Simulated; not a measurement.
# BaAs8B2, a composed functional: a self-consistent calculation at fixed positions

Program: an electronic-structure code (development build), plane waves with its own PAW datasets. The cell is a known structure type with other elements put in, at an estimated volume. It was generated, and needn't be a real material.

## Input

Lengths are in Å, energies in eV and positions fractional. Keys for the starting density, mixing and convergence are left out.

```yaml
crystal:
  lattice:
    - [0.0, 5.949899, 0.0]
    - [7.425061, -2.974949, 0.0]
    - [2.104058, 0.0, -5.246165]
  atoms:
    - { symbol: Ba, position: [0.0, 0.0, 0.0] }
    - { symbol: As, position: [0.601, 0.202, 0.0727] }
    - { symbol: As, position: [0.399, 0.798, 0.9273] }
    - { symbol: As, position: [0.7704, 0.5408, 0.1493] }
    - { symbol: As, position: [0.2296, 0.4592, 0.8507] }
    - { symbol: As, position: [0.3872, 0.2308, 0.4677] }
    - { symbol: As, position: [0.1564, 0.7692, 0.5323] }
    - { symbol: As, position: [0.6128, 0.7692, 0.5323] }
    - { symbol: As, position: [0.8436, 0.2308, 0.4677] }
    - { symbol: B, position: [0.6531, 0.3062, 0.2916] }
    - { symbol: B, position: [0.3469, 0.6938, 0.7084] }
kpoints:
  mp_grid: { grid: [4, 3, 4], shift: [0.0, 0.0, 0.0] }
magnetization:
  spin_polarized: false
scf:
  occupations: { method: fermi_dirac, width: 0.0559 }
  lower_state_search: "off"
hamiltonian:
  pseudopotentials: { kind: paw }
  xc:
    exchange: { pbe: { weight: 1.0, kappa: 0.529, mu: 0.1402 } }
    correlation: pbesol
basis:
  ecutwfc: 420
```

## Result

- Free energy: -44721.3091 eV per cell, -4065.5736 eV per atom (its zero depends on the PAW datasets)
- Energy extrapolated to zero smearing: -44721.2814 eV per cell
- Valence electrons: 136
- k-points at the start of the run: 26
- Spin: not polarised

Electrons near each atom are the smooth valence density's integral over a sphere (radii in Å: Ba 1.40, As 1.40, B 1.15). The spheres may overlap, only waves up to 11 Å⁻¹ are summed, and the values aren't ionic charges.

| Atom | Electrons |
|---|---|
| Ba 1 | 7.39 |
| As 2 | 14.39 |
| As 3 | 14.39 |
| As 4 | 14.49 |
| As 5 | 14.49 |
| As 6 | 14.43 |
| As 7 | 14.43 |
| As 8 | 14.43 |
| As 9 | 14.43 |
| B 10 | 5.66 |
| B 11 | 5.66 |

Long-wave Fourier components of the smooth valence density, as its integral over the cell times exp(-iG·r), in electrons:

| h k l | d, Å | Re | Im |
|---|---|---|---|
| 0 1 0 | 6.891 | -5.74 | 0.00 |
| 1 0 0 | 5.463 | -18.9 | 0.00 |
| 1 -1 0 | 5.463 | -18.9 | 0.00 |
| 0 0 1 | 5.246 | -6.60 | 0.00 |
| 0 1 1 | 5.213 | -27.0 | 0.00 |
| 1 -1 -1 | 4.098 | 24.6 | 0.00 |
| 1 0 1 | 4.098 | 24.6 | 0.00 |
| 1 -2 0 | 3.636 | 10.6 | 0.00 |
| 1 1 0 | 3.636 | 10.6 | 0.00 |
| 0 1 -1 | 3.581 | 9.84 | 0.00 |
| 0 2 1 | 3.549 | 28.2 | 0.00 |
| 1 0 -1 | 3.532 | -32.1 | 0.00 |
| 1 -1 1 | 3.532 | -32.1 | 0.00 |
| 1 -2 -1 | 3.512 | -3.68 | 0.00 |

This state isn't known to be the ground state.
